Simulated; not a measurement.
# Zn2Si2Eu, r2SCAN: a self-consistent calculation at fixed positions

Program: an electronic-structure code (development build), plane waves with its own PAW datasets. The cell is a known structure type with other elements put in, then strained and with its atoms displaced. It was generated, and needn't be a real material.

## Input

Lengths are in Å, energies in eV and positions fractional. Keys for the starting density, mixing and convergence are left out.

```yaml
crystal:
  lattice:
    - [4.224309, -0.10855, -0.022002]
    - [-2.206161, 3.8154, 0.031841]
    - [-0.036197, 0.039589, 7.185313]
  atoms:
    - { symbol: Zn, position: [0.270712, 0.706766, 0.586527] }
    - { symbol: Zn, position: [0.758655, 0.390841, 0.387962] }
    - { symbol: Si, position: [0.735764, 0.312418, 0.724262] }
    - { symbol: Si, position: [0.320675, 0.708243, 0.273767] }
    - { symbol: Eu, position: [0.9446, 0.950634, 0.986262] }
kpoints:
  mp_grid: { grid: [5, 5, 3], shift: [0.0, 0.5, 0.5] }
magnetization:
  spin_polarized: false
scf:
  occupations: { method: fermi_dirac }
  lower_state_search: standard
hamiltonian:
  pseudopotentials: { kind: paw }
  xc: r2scan
basis:
  ecutwfc: 500
```

## Result

- Free energy: -16701.8174 eV per cell, -3340.3635 eV per atom (its zero depends on the PAW datasets)
- Energy extrapolated to zero smearing: -16701.7340 eV per cell
- Valence electrons: 49
- k-points at the start of the run: 38
- Spin: not polarised

Electrons near each atom are the smooth valence density's integral over a sphere (radii in Å: Zn 1.40, Si 1.40, Eu 1.40). The spheres may overlap, only waves up to 11 Å⁻¹ are summed, and the values aren't ionic charges.

| Atom | Electrons |
|---|---|
| Zn 1 | 11.60 |
| Zn 2 | 11.51 |
| Si 3 | 3.39 |
| Si 4 | 3.44 |
| Eu 5 | 14.63 |

Long-wave Fourier components of the smooth valence density, as its integral over the cell times exp(-iG·r), in electrons:

| h k l | d, Å | Re | Im |
|---|---|---|---|
| 0 0 1 | 7.185 | -4.10 | -0.16 |
| 1 -1 0 | 3.762 | -6.68 | -2.48 |
| 0 1 0 | 3.757 | -0.15 | 6.67 |
| 1 0 0 | 3.603 | 8.87 | 4.03 |
| 0 0 2 | 3.592 | 13.4 | 2.80 |
| 1 -1 -1 | 3.352 | 26.9 | 2.00 |
| 0 1 1 | 3.344 | 11.8 | 4.06 |
| 0 1 -1 | 3.315 | 22.9 | -3.77 |
| 1 -1 1 | 3.313 | 17.6 | 2.75 |
| 1 0 -1 | 3.225 | 2.79 | 3.85 |
| 1 0 1 | 3.216 | 17.5 | 4.60 |
| 1 -1 -2 | 2.616 | -2.95 | -1.95 |
| 0 1 2 | 2.611 | 17.0 | 2.46 |
| 0 1 -2 | 2.583 | -4.40 | 7.78 |

This state isn't known to be the ground state.
